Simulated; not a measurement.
# NaS2Gd, a composed functional: a self-consistent calculation at fixed positions

Program: an electronic-structure code (development build), plane waves with its own PAW datasets. The cell is a crystal's, with a point defect. It was generated, and needn't be a real material.

## Input

Lengths are in Å, energies in eV and positions fractional. Keys for the starting density, mixing and convergence are left out.

```yaml
crystal:
  lattice:
    - [1.895764, 3.589228, -0.032864]
    - [-1.985487, 3.641029, -0.103122]
    - [-1.839596, 1.101333, 6.928518]
  atoms:
    - { symbol: Na, position: [0.993141, 0.007966, 0.996031] }
    - { symbol: S, position: [0.490652, 0.997806, 0.489463] }
    - { symbol: Gd, position: [0.2492, 0.497206, 0.740891], spin: 7.0 }
    - { symbol: S, position: [0.756871, 0.475327, 0.277128] }
kpoints:
  mp_grid: { grid: [5, 5, 3], shift: [0, 0, 0] }
magnetization:
  spin_polarized: true
scf:
  occupations: { method: gaussian, width: 0.2185 }
hamiltonian:
  pseudopotentials: { kind: paw }
  xc: { exchange: pbe, correlation: pbe, exx: { coeff: 0.442 } }
basis:
  ecutwfc: 420
```

## Result

- Free energy: -12626.5625 eV per cell, -3156.6406 eV per atom (its zero depends on the PAW datasets)
- Energy extrapolated to zero smearing: -12626.5625 eV per cell
- Valence electrons: 39
- k-points at the start of the run: 38
- Spin: collinear
- Total spin moment of the cell: about 7.0 μB

Electrons near each atom are the smooth valence density's integral over a sphere (radii in Å: Na 1.40, S 1.32, Gd 1.40). The spheres may overlap, only waves up to 11 Å⁻¹ are summed, and the values aren't ionic charges. The spin moments are the program's own, from other spheres that don't overlap.

| Atom | Electrons | Spin moment, μB |
|---|---|---|
| Na 1 | 8.42 | 0.16 |
| S 2 | 5.23 | -0.25 |
| Gd 3 | 15.57 | 7.30 |
| S 4 | 4.99 | -0.78 |

Long-wave Fourier components of the smooth valence density, as its integral over the cell times exp(-iG·r), in electrons:

| h k l | d, Å | Re | Im |
|---|---|---|---|
| 0 0 1 | 6.979 | 1.23 | 10.4 |
| 1 1 0 | 3.582 | 3.80 | 8.19 |
| 0 0 2 | 3.490 | -4.49 | 0.23 |
| 0 1 1 | 3.381 | 4.66 | -8.39 |
| 1 1 1 | 3.377 | -4.15 | -0.24 |
| 1 0 0 | 3.346 | 4.00 | -7.90 |
| 0 1 0 | 3.327 | -4.21 | -0.84 |
| 1 0 -1 | 3.207 | -3.95 | 0.44 |
| 1 1 -1 | 3.026 | 22.1 | 0.09 |
| 1 0 1 | 2.857 | 21.0 | 0.89 |
| 0 1 2 | 2.821 | 20.8 | 1.24 |
| 0 1 -1 | 2.729 | 5.17 | 6.97 |
| 1 1 2 | 2.687 | 5.94 | -7.43 |
| 1 0 -2 | 2.615 | 5.79 | 7.25 |

This state isn't known to be the ground state.
